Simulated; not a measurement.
# K9Pb4Cd4Ir4O8, a composed functional: a self-consistent calculation at fixed positions

Program: an electronic-structure code (development build), plane waves with its own PAW datasets. The cell is a stack of two films. It was generated, and needn't be a real material.

## Input

Lengths are in Å, energies in eV and positions fractional. Keys for the starting density, mixing and convergence are left out.

```yaml
crystal:
  lattice:
    - [7.451591, -0.05153, -0.096931]
    - [0.991754, 7.112093, -0.050314]
    - [-0.217863, -0.083822, 15.865211]
  atoms:
    - { symbol: K, position: [0.37204, 0.098383, 0.233082] }
    - { symbol: K, position: [0.382582, 0.118942, 0.617776] }
    - { symbol: K, position: [0.072736, 0.393199, 0.046424] }
    - { symbol: K, position: [0.080486, 0.399592, 0.424156] }
    - { symbol: K, position: [0.000397, 0.769383, 0.239498] }
    - { symbol: K, position: [0.016888, 0.780486, 0.610681] }
    - { symbol: K, position: [0.742759, 0.04205, 0.052868] }
    - { symbol: K, position: [0.733155, 0.051892, 0.427342] }
    - { symbol: Pb, position: [0.831964, 0.307835, 0.237961] }
    - { symbol: Pb, position: [0.822352, 0.30484, 0.622781] }
    - { symbol: Pb, position: [0.282424, 0.856275, 0.051395] }
    - { symbol: Pb, position: [0.281856, 0.848493, 0.423414] }
    - { symbol: Cd, position: [0.557368, 0.556216, 0.324802] }
    - { symbol: Cd, position: [0.54528, 0.581014, 0.714725] }
    - { symbol: Cd, position: [0.546216, 0.57656, 0.140338] }
    - { symbol: Cd, position: [0.53819, 0.566908, 0.521865] }
    - { symbol: K, position: [0.880637, 0.176071, 0.883149] }
    - { symbol: Ir, position: [0.080298, 0.705294, 0.913718] }
    - { symbol: Ir, position: [0.32759, 0.337909, 0.81798] }
    - { symbol: Ir, position: [0.691798, 0.649516, 0.857805] }
    - { symbol: Ir, position: [0.430394, 0.029288, 0.951781] }
    - { symbol: O, position: [0.132705, 0.528888, 0.820397] }
    - { symbol: O, position: [0.502084, 0.481782, 0.890704] }
    - { symbol: O, position: [0.609614, 0.825195, 0.945848] }
    - { symbol: O, position: [0.265639, 0.879295, 0.871802] }
    - { symbol: O, position: [0.907457, 0.796116, 0.81514] }
    - { symbol: O, position: [0.255641, 0.257802, 0.938468] }
    - { symbol: O, position: [0.854872, 0.572727, 0.954591] }
    - { symbol: O, position: [0.502887, 0.114665, 0.820384] }
kpoints:
  mp_grid: { grid: [3, 3, 2], shift: [0.5, 0.5, 0.5] }
magnetization:
  spin_polarized: false
scf:
  occupations: { method: fermi_dirac, width: 0.0767 }
  lower_state_search: "off"
hamiltonian:
  pseudopotentials: { kind: paw }
  xc: { exchange: { rpw86: 0.57, pbe: 0.43 }, correlation: lyp }
basis:
  ecutwfc: 420
```

## Result

- Free energy: -147231.3748 eV per cell, -5076.9440 eV per atom (its zero depends on the PAW datasets)
- Energy extrapolated to zero smearing: -147231.1732 eV per cell
- Valence electrons: 333
- k-points at the start of the run: 9
- Spin: not polarised

Electrons near each atom are the smooth valence density's integral over a sphere (radii in Å: K 1.40, Pb 1.40, Cd 1.40, Ir 1.40, O 0.95). The spheres may overlap, only waves up to 11 Å⁻¹ are summed, and the values aren't ionic charges.

| Atom | Electrons |
|---|---|
| K 1 | 7.83 |
| K 2 | 7.81 |
| K 3 | 7.96 |
| K 4 | 7.83 |
| K 5 | 7.83 |
| K 6 | 7.80 |
| K 7 | 7.91 |
| K 8 | 7.83 |
| Pb 9 | 12.09 |
| Pb 10 | 12.00 |
| Pb 11 | 12.27 |
| Pb 12 | 12.06 |
| Cd 13 | 18.71 |
| Cd 14 | 18.76 |
| Cd 15 | 18.68 |
| Cd 16 | 18.69 |
| K 17 | 7.81 |
| Ir 18 | 15.93 |
| Ir 19 | 16.16 |
| Ir 20 | 16.06 |
| Ir 21 | 16.41 |
| O 22 | 5.69 |
| O 23 | 5.52 |
| O 24 | 5.76 |
| O 25 | 5.49 |
| O 26 | 5.51 |
| O 27 | 5.64 |
| O 28 | 5.61 |
| O 29 | 5.57 |

Long-wave Fourier components of the smooth valence density, as its integral over the cell times exp(-iG·r), in electrons:

| h k l | d, Å | Re | Im |
|---|---|---|---|
| 0 0 1 | 15.860 | 48.3 | 33.1 |
| 0 0 2 | 7.930 | 11.0 | 50.0 |
| 1 0 0 | 7.386 | -59.0 | 3.77 |
| 0 1 0 | 7.119 | -50.1 | 31.7 |
| 1 0 -1 | 6.760 | -1.98 | -12.4 |
| 1 0 1 | 6.632 | 12.6 | -18.5 |
| 0 1 -1 | 6.521 | 18.3 | 18.6 |
| 0 1 1 | 6.468 | 14.9 | 2.56 |
| 1 1 0 | 5.498 | 25.9 | -42.7 |
| 1 0 -2 | 5.473 | -9.82 | -21.4 |
| 1 0 2 | 5.338 | 24.6 | -16.8 |
| 0 1 -2 | 5.326 | 46.0 | 12.4 |
| 0 0 3 | 5.287 | -19.2 | 37.3 |
| 0 1 2 | 5.269 | 18.2 | 15.6 |

This state isn't known to be the ground state.
